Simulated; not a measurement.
# Zr2N2Tl4C4, PBE: a self-consistent calculation at fixed positions

Program: an electronic-structure code (development build), plane waves with its own PAW datasets. The cell is a stack of two films. It was generated, and needn't be a real material.

## Input

Lengths are in Å, energies in eV and positions fractional. Keys for the starting density, mixing and convergence are left out.

```yaml
crystal:
  lattice:
    - [4.138135, -0.001769, 0.052555]
    - [0.001493, -3.540359, 0.005168]
    - [0.252132, -0.029371, 19.905308]
  atoms:
    - { symbol: Zr, position: [0.871047, 0.580429, 0.029857] }
    - { symbol: Zr, position: [0.37907, 0.081318, 0.110256] }
    - { symbol: "N", position: [0.349228, 0.667328, 0.040461] }
    - { symbol: "N", position: [0.862011, 0.13475, 0.114609] }
    - { symbol: Tl, position: [0.213492, 0.490421, 0.209608] }
    - { symbol: Tl, position: [0.229784, 0.467831, 0.411917] }
    - { symbol: Tl, position: [0.218266, 0.455582, 0.611702] }
    - { symbol: Tl, position: [0.1841, 0.432152, 0.817733] }
    - { symbol: C, position: [0.719216, 0.951064, 0.313956] }
    - { symbol: C, position: [0.740156, 0.989428, 0.508652] }
    - { symbol: C, position: [0.727518, 0.915735, 0.71713] }
    - { symbol: C, position: [0.671272, 0.954617, 0.929581] }
kpoints:
  mp_grid: { grid: [4, 5, 1], shift: [0.5, 0.0, 0.0] }
magnetization:
  spin_polarized: false
scf:
  occupations: { method: fermi_dirac }
  lower_state_search: "off"
hamiltonian:
  pseudopotentials: { kind: paw }
  xc: pbe
basis:
  ecutwfc: 420
```

## Result

- Free energy: -55894.1487 eV per cell, -4657.8457 eV per atom (its zero depends on the PAW datasets)
- Energy extrapolated to zero smearing: -55893.9555 eV per cell
- Valence electrons: 102
- k-points at the start of the run: 10
- Spin: not polarised

Electrons near each atom are the smooth valence density's integral over a sphere (radii in Å: Zr 1.40, N 1.02, Tl 1.40, C 1.06). The spheres may overlap, only waves up to 11 Å⁻¹ are summed, and the values aren't ionic charges.

| Atom | Electrons |
|---|---|
| Zr 1 | 10.19 |
| Zr 2 | 10.67 |
| N 3 | 4.99 |
| N 4 | 4.91 |
| Tl 5 | 11.33 |
| Tl 6 | 11.08 |
| Tl 7 | 11.09 |
| Tl 8 | 11.08 |
| C 9 | 2.94 |
| C 10 | 2.94 |
| C 11 | 2.94 |
| C 12 | 3.05 |

Long-wave Fourier components of the smooth valence density, as its integral over the cell times exp(-iG·r), in electrons:

| h k l | d, Å | Re | Im |
|---|---|---|---|
| 0 0 1 | 19.900 | 14.2 | -11.3 |
| 0 0 2 | 9.950 | 6.12 | -16.2 |
| 0 0 3 | 6.633 | -4.56 | -15.5 |
| 0 0 4 | 4.975 | -10.7 | -9.19 |
| 1 0 0 | 4.137 | 5.88 | -23.4 |
| 1 0 1 | 4.071 | -3.19 | 9.72 |
| 1 0 -1 | 4.030 | 1.99 | 4.12 |
| 0 0 5 | 3.980 | 17.3 | -13.7 |
| 1 0 2 | 3.855 | -4.49 | 10.5 |
| 1 0 -2 | 3.786 | 1.52 | 7.08 |
| 1 0 3 | 3.551 | -1.19 | 13.3 |
| 0 1 0 | 3.540 | -20.4 | -4.25 |
| 0 1 1 | 3.487 | 4.21 | 0.58 |
| 0 1 -1 | 3.484 | 5.01 | 5.83 |

This state isn't known to be the ground state.
